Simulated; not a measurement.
# SnH6K2O6, a composed functional: a self-consistent calculation at fixed positions

Program: an electronic-structure code (development build), plane waves with its own PAW datasets. The cell is a slab in vacuum. It was generated, and needn't be a real material.

## Input

Lengths are in Å, energies in eV and positions fractional. Keys for the starting density, mixing and convergence are left out.

```yaml
crystal:
  lattice:
    - [5.786197, 0.0, 0.0]
    - [1.76374, 5.336996, 0.0]
    - [0.0, 0.0, 17.058746]
  atoms:
    - { symbol: Sn, position: [0.018771, 0.028343, 0.026571] }
    - { symbol: H, position: [0.42129, 0.61008, 0.265801] }
    - { symbol: H, position: [0.876719, 0.365951, 0.132711] }
    - { symbol: H, position: [0.425559, 0.894351, 0.099915] }
    - { symbol: H, position: [0.829187, 0.728206, 0.085429] }
    - { symbol: H, position: [0.357474, 0.96584, 0.215584] }
    - { symbol: H, position: [0.829168, 0.447177, 0.253297] }
    - { symbol: K, position: [0.363895, 0.393756, 0.11452] }
    - { symbol: K, position: [0.883552, 0.940768, 0.240022] }
    - { symbol: O, position: [0.494935, 0.424911, 0.260933] }
    - { symbol: O, position: [0.852585, 0.370479, 0.081101] }
    - { symbol: O, position: [0.24954, 0.915552, 0.113967] }
    - { symbol: O, position: [0.75774, 0.909862, 0.082343] }
    - { symbol: O, position: [0.394823, 0.967394, 0.272306] }
    - { symbol: O, position: [0.990964, 0.421175, 0.236592] }
kpoints:
  mp_grid: { grid: [4, 4, 1], shift: [0.0, 0.0, 0.0] }
magnetization:
  spin_polarized: false
scf:
  occupations: { method: fermi_dirac }
  lower_state_search: "off"
hamiltonian:
  pseudopotentials: { kind: paw }
  xc: { exchange: r2scan, correlation: pbe }
basis:
  ecutwfc: 500
```

## Result

- Free energy: -12628.3759 eV per cell, -841.8917 eV per atom (its zero depends on the PAW datasets)
- Energy extrapolated to zero smearing: -12628.2364 eV per cell
- Valence electrons: 74
- k-points at the start of the run: 10
- Spin: not polarised

Electrons near each atom are the smooth valence density's integral over a sphere (radii in Å: Sn 1.40, H 0.66, K 1.40, O 0.95). The spheres may overlap, only waves up to 11 Å⁻¹ are summed, and the values aren't ionic charges.

| Atom | Electrons |
|---|---|
| Sn 1 | 12.46 |
| H 2 | 0.99 |
| H 3 | 1.29 |
| H 4 | 0.94 |
| H 5 | 1.04 |
| H 6 | 1.02 |
| H 7 | 1.13 |
| K 8 | 7.85 |
| K 9 | 7.83 |
| O 10 | 5.63 |
| O 11 | 5.96 |
| O 12 | 5.89 |
| O 13 | 5.88 |
| O 14 | 5.61 |
| O 15 | 5.72 |

Long-wave Fourier components of the smooth valence density, as its integral over the cell times exp(-iG·r), in electrons:

| h k l | d, Å | Re | Im |
|---|---|---|---|
| 0 0 1 | 17.059 | 37.0 | -49.1 |
| 0 0 2 | 8.529 | -7.34 | -30.3 |
| 0 0 3 | 5.686 | 2.92 | -4.11 |
| 1 0 0 | 5.494 | 10.7 | -0.22 |
| 0 1 0 | 5.337 | 12.9 | -5.18 |
| 1 0 1 | 5.229 | 11.9 | -0.17 |
| 1 0 -1 | 5.229 | 13.4 | 1.53 |
| 0 1 1 | 5.093 | 8.08 | -6.52 |
| 0 1 -1 | 5.093 | 13.7 | -0.25 |
| 1 1 0 | 4.621 | 10.4 | -2.75 |
| 1 0 2 | 4.619 | 10.8 | -4.20 |
| 1 0 -2 | 4.619 | 11.2 | 7.22 |
| 0 1 2 | 4.524 | 6.73 | -3.79 |
| 0 1 -2 | 4.524 | 11.6 | 2.34 |

This state isn't known to be the ground state.
